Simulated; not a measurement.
# Mn2C2O6, HSE06: a self-consistent calculation at fixed positions

Program: an electronic-structure code (development build), plane waves with its own PAW datasets. The cell is strained, with displaced atoms. It was generated, and needn't be a real material.

## Input

Lengths are in Å, energies in eV and positions fractional. Keys for the starting density, mixing and convergence are left out.

```yaml
crystal:
  lattice:
    - [4.701648, -0.04586, -0.130657]
    - [-2.39054, 4.292015, 0.11376]
    - [-2.50687, 1.507082, 5.243796]
  atoms:
    - { symbol: Mn, position: [0.01788, 0.016779, 0.000767] }
    - { symbol: Mn, position: [0.499998, 0.493847, 0.499635] }
    - { symbol: C, position: [0.243808, 0.739472, 0.748322] }
    - { symbol: C, position: [0.744452, 0.254009, 0.251683] }
    - { symbol: O, position: [0.522426, 0.73245, 0.759582] }
    - { symbol: O, position: [0.234251, 0.007779, 0.741073] }
    - { symbol: O, position: [0.973782, 0.484112, 0.744748] }
    - { symbol: O, position: [0.476439, 0.256566, 0.252517] }
    - { symbol: O, position: [0.757768, 0.974643, 0.259487] }
    - { symbol: O, position: [0.008627, 0.535238, 0.243007] }
kpoints:
  mp_grid: { grid: [3, 3, 2], shift: [0, 0, 0] }
magnetization:
  spin_polarized: false
scf:
  occupations: { method: cold, width: 0.0249 }
hamiltonian:
  pseudopotentials: { kind: paw }
  xc: hse06
basis:
  ecutwfc: 420
```

## Result

The hybrid ran on the mesh above. Its free energy and density were then corrected to a 5×5×4 mesh, by adding the change that a PBE run showed between the two meshes.

- Free energy: -11693.6915 eV per cell, -1169.3691 eV per atom (its zero depends on the PAW datasets)
- Valence electrons: 74
- k-points at the start of the run: 10
- Spin: not polarised

Electrons near each atom are the smooth valence density's integral over a sphere (radii in Å: Mn 1.40, C 1.06, O 0.95). The spheres may overlap, only waves up to 11 Å⁻¹ are summed, and the values aren't ionic charges.

| Atom | Electrons |
|---|---|
| Mn 1 | 14.11 |
| Mn 2 | 14.14 |
| C 3 | 5.81 |
| C 4 | 5.51 |
| O 5 | 5.95 |
| O 6 | 5.92 |
| O 7 | 6.02 |
| O 8 | 6.01 |
| O 9 | 5.83 |
| O 10 | 5.93 |

Long-wave Fourier components of the smooth valence density, as its integral over the cell times exp(-iG·r), in electrons:

| h k l | d, Å | Re | Im |
|---|---|---|---|
| 0 0 1 | 5.155 | -0.39 | -0.08 |
| 0 1 0 | 4.090 | -0.94 | -0.54 |
| 1 -1 -1 | 4.066 | 0.61 | 0.86 |
| 1 0 0 | 3.912 | 0.70 | -0.78 |
| 0 1 1 | 3.772 | 10.2 | -0.86 |
| 1 0 -1 | 3.667 | 10.5 | -1.60 |
| 1 -1 0 | 3.567 | 12.1 | -1.84 |
| 1 -1 -2 | 2.916 | 30.7 | -0.06 |
| 0 1 -1 | 2.834 | 29.3 | 0.10 |
| 1 0 1 | 2.757 | 29.1 | -0.84 |
| 0 0 2 | 2.578 | -8.33 | -0.04 |
| 0 1 2 | 2.532 | 0.36 | -1.76 |
| 1 0 -2 | 2.511 | 0.34 | -0.07 |
| 1 -2 -1 | 2.453 | 9.82 | 0.67 |

This state isn't known to be the ground state.
